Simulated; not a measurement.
# F6CoTi, r2SCAN: a self-consistent calculation at fixed positions

Program: an electronic-structure code (development build), plane waves with its own PAW datasets. The cell is a known structure type with other elements put in, at an estimated volume. It was generated, and needn't be a real material.

## Input

Lengths are in Å, energies in eV and positions fractional. Keys for the starting density, mixing and convergence are left out.

```yaml
crystal:
  lattice:
    - [2.41470226, 4.18238116, 0.0]
    - [-2.41470226, 4.18238116, 0.0]
    - [0.0, -2.78825378, 4.35745225]
  atoms:
    - { symbol: F, position: [0.244, 0.624, 0.775] }
    - { symbol: F, position: [0.907, 0.244, 0.775] }
    - { symbol: F, position: [0.624, 0.907, 0.775] }
    - { symbol: F, position: [0.756, 0.376, 0.225] }
    - { symbol: F, position: [0.093, 0.756, 0.225] }
    - { symbol: F, position: [0.376, 0.093, 0.225] }
    - { symbol: Co, position: [0.5, 0.5, 0.5] }
    - { symbol: Ti, position: [0.0, 0.0, 0.0] }
kpoints:
  mp_grid: { grid: [5, 5, 4], shift: [0.0, 0.0, 0.0] }
magnetization:
  spin_polarized: false
scf:
  occupations: { method: fermi_dirac }
  lower_state_search: "off"
hamiltonian:
  pseudopotentials: { kind: paw }
  xc: r2scan
basis:
  ecutwfc: 500
```

## Result

- Free energy: -12499.7158 eV per cell, -1562.4645 eV per atom (its zero depends on the PAW datasets)
- Energy extrapolated to zero smearing: -12499.6271 eV per cell
- Valence electrons: 71
- k-points at the start of the run: 51
- Spin: not polarised

Electrons near each atom are the smooth valence density's integral over a sphere (radii in Å: F 0.96, Co 1.39, Ti 1.40). The spheres may overlap, only waves up to 11 Å⁻¹ are summed, and the values aren't ionic charges.

| Atom | Electrons |
|---|---|
| F 1 | 6.80 |
| F 2 | 6.80 |
| F 3 | 6.80 |
| F 4 | 6.80 |
| F 5 | 6.80 |
| F 6 | 6.80 |
| Co 7 | 16.60 |
| Ti 8 | 13.59 |

Long-wave Fourier components of the smooth valence density, as its integral over the cell times exp(-iG·r), in electrons:

| h k l | d, Å | Re | Im |
|---|---|---|---|
| 0 0 1 | 4.357 | 0.49 | 0.00 |
| 0 1 0 | 3.983 | -3.44 | 0.00 |
| 1 0 0 | 3.983 | -3.44 | 0.00 |
| 1 1 -1 | 3.983 | -3.44 | 0.00 |
| 0 1 -1 | 3.523 | 24.4 | 0.00 |
| 1 0 -1 | 3.523 | 24.4 | 0.00 |
| 1 1 0 | 3.523 | 24.4 | 0.00 |
| 0 1 1 | 2.575 | 15.5 | 0.00 |
| 1 0 1 | 2.575 | 15.5 | 0.00 |
| 1 1 -2 | 2.575 | 15.5 | 0.00 |
| 1 2 -1 | 2.415 | 3.10 | 0.00 |
| 1 -1 0 | 2.415 | 3.10 | 0.00 |
| 2 1 -1 | 2.415 | 3.10 | 0.00 |
| 0 1 -2 | 2.217 | -5.71 | 0.00 |

This state isn't known to be the ground state.
